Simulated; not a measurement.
# Pb4Co8, PBE: a self-consistent calculation at fixed positions

Program: an electronic-structure code (development build), plane waves with its own PAW datasets. The cell is a known structure type with other elements put in, then strained and with its atoms displaced. It was generated, and needn't be a real material.

## Input

Lengths are in Å, energies in eV and positions fractional. Keys for the starting density, mixing and convergence are left out.

```yaml
crystal:
  lattice:
    - [5.273784, 0.007138, 0.02084]
    - [0.008586, 6.316127, 0.005718]
    - [0.023157, 0.005282, 5.797555]
  atoms:
    - { symbol: Pb, position: [0.992284, 0.185965, 0.237861] }
    - { symbol: Pb, position: [0.492243, 0.323187, 0.747747] }
    - { symbol: Pb, position: [0.997318, 0.814492, 0.750466] }
    - { symbol: Pb, position: [0.517902, 0.658923, 0.245213] }
    - { symbol: Co, position: [0.294675, 0.400549, 0.412454] }
    - { symbol: Co, position: [0.227644, 0.088296, 0.919452] }
    - { symbol: Co, position: [0.788686, 0.098523, 0.562082] }
    - { symbol: Co, position: [0.723529, 0.407622, 0.064589] }
    - { symbol: Co, position: [0.720705, 0.587888, 0.577821] }
    - { symbol: Co, position: [0.764246, 0.89825, 0.08169] }
    - { symbol: Co, position: [0.212992, 0.901437, 0.438376] }
    - { symbol: Co, position: [0.278116, 0.593516, 0.931499] }
kpoints:
  mp_grid: { grid: [4, 3, 3], shift: [0.5, 0.5, 0.0] }
magnetization:
  spin_polarized: false
scf:
  occupations: { method: cold, width: 0.0233 }
  lower_state_search: "off"
hamiltonian:
  pseudopotentials: { kind: paw }
  xc: pbe
basis:
  ecutwfc: 420
```

## Result

- Free energy: -88610.0843 eV per cell, -7384.1737 eV per atom (its zero depends on the PAW datasets)
- Energy extrapolated to zero smearing: -88610.0847 eV per cell
- Valence electrons: 192
- k-points at the start of the run: 18
- Spin: not polarised

Electrons near each atom are the smooth valence density's integral over a sphere (radii in Å: Pb 1.40, Co 1.39). The spheres may overlap, only waves up to 11 Å⁻¹ are summed, and the values aren't ionic charges.

| Atom | Electrons |
|---|---|
| Pb 1 | 12.87 |
| Pb 2 | 12.93 |
| Pb 3 | 12.92 |
| Pb 4 | 13.11 |
| Co 5 | 17.13 |
| Co 6 | 17.02 |
| Co 7 | 17.01 |
| Co 8 | 17.32 |
| Co 9 | 17.12 |
| Co 10 | 17.03 |
| Co 11 | 16.90 |
| Co 12 | 17.10 |

Long-wave Fourier components of the smooth valence density, as its integral over the cell times exp(-iG·r), in electrons:

| h k l | d, Å | Re | Im |
|---|---|---|---|
| 0 1 0 | 6.316 | -3.17 | -0.42 |
| 0 0 1 | 5.797 | 0.91 | -0.49 |
| 1 0 0 | 5.274 | -1.48 | 1.87 |
| 0 1 1 | 4.275 | -3.10 | 2.49 |
| 0 1 -1 | 4.267 | -0.74 | -0.35 |
| 1 1 0 | 4.053 | 34.1 | -0.62 |
| 1 -1 0 | 4.043 | 35.5 | -2.72 |
| 1 0 1 | 3.917 | 1.29 | 0.73 |
| 1 0 -1 | 3.886 | -4.35 | -1.49 |
| 1 1 1 | 3.333 | -24.9 | -1.10 |
| 1 -1 1 | 3.324 | 26.4 | -0.11 |
| 1 1 -1 | 3.311 | 16.2 | -1.93 |
| 1 -1 -1 | 3.308 | -30.1 | 4.33 |
| 0 2 0 | 3.158 | 19.0 | 0.58 |

This state isn't known to be the ground state.
